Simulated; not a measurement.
# Bi4I4S4, r2SCAN: a self-consistent calculation at fixed positions

Program: an electronic-structure code (development build), plane waves with its own PAW datasets. The cell matches entry 1535800 of the Crystallography Open Database, at 0.995 times its volume per atom.

## Input

Lengths are in Å, energies in eV and positions fractional. Keys for the starting density, mixing and convergence are left out.

```yaml
crystal:
  lattice:
    - [8.445857, 0.0, 0.0]
    - [0.0, 10.133032, 0.0]
    - [0.0, 0.0, 4.133079]
  atoms:
    - { symbol: Bi, position: [0.13, 0.127, 0.25] }
    - { symbol: Bi, position: [0.87, 0.873, 0.75] }
    - { symbol: Bi, position: [0.63, 0.373, 0.25] }
    - { symbol: Bi, position: [0.37, 0.627, 0.75] }
    - { symbol: I, position: [0.48, 0.82, 0.25] }
    - { symbol: I, position: [0.52, 0.18, 0.75] }
    - { symbol: I, position: [0.98, 0.68, 0.25] }
    - { symbol: I, position: [0.02, 0.32, 0.75] }
    - { symbol: S, position: [0.825, 0.04, 0.25] }
    - { symbol: S, position: [0.175, 0.96, 0.75] }
    - { symbol: S, position: [0.325, 0.46, 0.25] }
    - { symbol: S, position: [0.675, 0.54, 0.75] }
kpoints:
  mp_grid: { grid: [2, 2, 4], shift: [0.0, 0.0, 0.0] }
magnetization:
  spin_polarized: false
scf:
  occupations: { method: fermi_dirac, width: 0.0158 }
  lower_state_search: "off"
hamiltonian:
  pseudopotentials: { kind: paw }
  xc: r2scan
basis:
  ecutwfc: 500
```

## Result

- Free energy: -83383.9722 eV per cell, -6948.6644 eV per atom (its zero depends on the PAW datasets)
- Energy extrapolated to zero smearing: -83383.9722 eV per cell
- Valence electrons: 152
- k-points at the start of the run: 12
- Spin: not polarised

Electrons near each atom are the smooth valence density's integral over a sphere (radii in Å: Bi 1.40, I 1.40, S 1.32). The spheres may overlap, only waves up to 11 Å⁻¹ are summed, and the values aren't ionic charges.

| Atom | Electrons |
|---|---|
| Bi 1 | 12.67 |
| Bi 2 | 12.67 |
| Bi 3 | 12.67 |
| Bi 4 | 12.67 |
| I 5 | 15.14 |
| I 6 | 15.14 |
| I 7 | 15.14 |
| I 8 | 15.14 |
| S 9 | 5.29 |
| S 10 | 5.29 |
| S 11 | 5.29 |
| S 12 | 5.29 |

Long-wave Fourier components of the smooth valence density, as its integral over the cell times exp(-iG·r), in electrons:

| h k l | d, Å | Re | Im |
|---|---|---|---|
| 1 1 0 | 6.488 | 7.77 | 0.00 |
| 1 -1 0 | 6.488 | 7.77 | 0.00 |
| 0 2 0 | 5.066 | -20.7 | 0.00 |
| 1 2 0 | 4.345 | -18.6 | 0.00 |
| 1 -2 0 | 4.345 | 18.6 | 0.00 |
| 2 0 0 | 4.223 | 37.6 | 0.00 |
| 2 1 0 | 3.898 | -36.1 | 0.00 |
| 2 -1 0 | 3.898 | 36.1 | 0.00 |
| 0 1 1 | 3.827 | 12.5 | 0.00 |
| 0 1 -1 | 3.827 | -12.5 | 0.00 |
| 1 1 1 | 3.486 | -9.38 | 0.00 |
| 1 1 -1 | 3.486 | 9.38 | 0.00 |
| 1 -1 1 | 3.486 | -9.38 | 0.00 |
| 1 -1 -1 | 3.486 | 9.38 | 0.00 |

This state isn't known to be the ground state.
